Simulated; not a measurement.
# PtBr, r2SCANh: a self-consistent calculation at fixed positions

Program: an electronic-structure code (development build), plane waves with its own PAW datasets. The cell is a known structure type with other elements put in, at an estimated volume. It was generated, and needn't be a real material.

## Input

Lengths are in Å, energies in eV and positions fractional. Keys for the starting density, mixing and convergence are left out.

```yaml
crystal:
  lattice:
    - [3.200572, 0.0, 0.0]
    - [0.0, 3.200572, 0.0]
    - [0.0, 0.0, 4.381609]
  atoms:
    - { symbol: Pt, position: [0.5, 0.5, 0.5] }
    - { symbol: Br, position: [0.0, 0.0, 0.0] }
kpoints:
  mp_grid: { grid: [4, 4, 3], shift: [0, 0, 0] }
magnetization:
  spin_polarized: false
scf:
  occupations: { method: gaussian, width: 0.1211 }
hamiltonian:
  pseudopotentials: { kind: paw }
  xc: r2scanh
basis:
  ecutwfc: 500
```

## Result

The hybrid ran on the mesh above. Its free energy and density were then corrected to a 6×6×4 mesh, by adding the change that an r2SCAN run showed between the two meshes.

- Free energy: -15325.5836 eV per cell, -7662.7918 eV per atom (its zero depends on the PAW datasets)
- Valence electrons: 25
- k-points at the start of the run: 12
- Spin: not polarised

Electrons near each atom are the smooth valence density's integral over a sphere (radii in Å: Pt 1.40, Br 1.40). The spheres may overlap, only waves up to 11 Å⁻¹ are summed, and the values aren't ionic charges.

| Atom | Electrons |
|---|---|
| Pt 1 | 16.54 |
| Br 2 | 5.90 |

Long-wave Fourier components of the smooth valence density, as its integral over the cell times exp(-iG·r), in electrons:

| h k l | d, Å | Re | Im |
|---|---|---|---|
| 0 0 1 | 4.382 | -9.46 | 0.00 |
| 0 1 0 | 3.201 | -8.38 | 0.00 |
| 1 0 0 | 3.201 | -8.38 | 0.00 |
| 0 1 1 | 2.584 | 11.3 | 0.00 |
| 0 1 -1 | 2.584 | 11.3 | 0.00 |
| 1 0 1 | 2.584 | 11.3 | 0.00 |
| 1 0 -1 | 2.584 | 11.3 | 0.00 |
| 1 1 0 | 2.263 | 9.17 | 0.00 |
| 1 -1 0 | 2.263 | 9.17 | 0.00 |
| 0 0 2 | 2.191 | 8.71 | 0.00 |
| 1 1 1 | 2.011 | -5.78 | 0.00 |
| 1 1 -1 | 2.011 | -5.78 | 0.00 |
| 1 -1 1 | 2.011 | -5.78 | 0.00 |
| 1 -1 -1 | 2.011 | -5.78 | 0.00 |

This state isn't known to be the ground state.
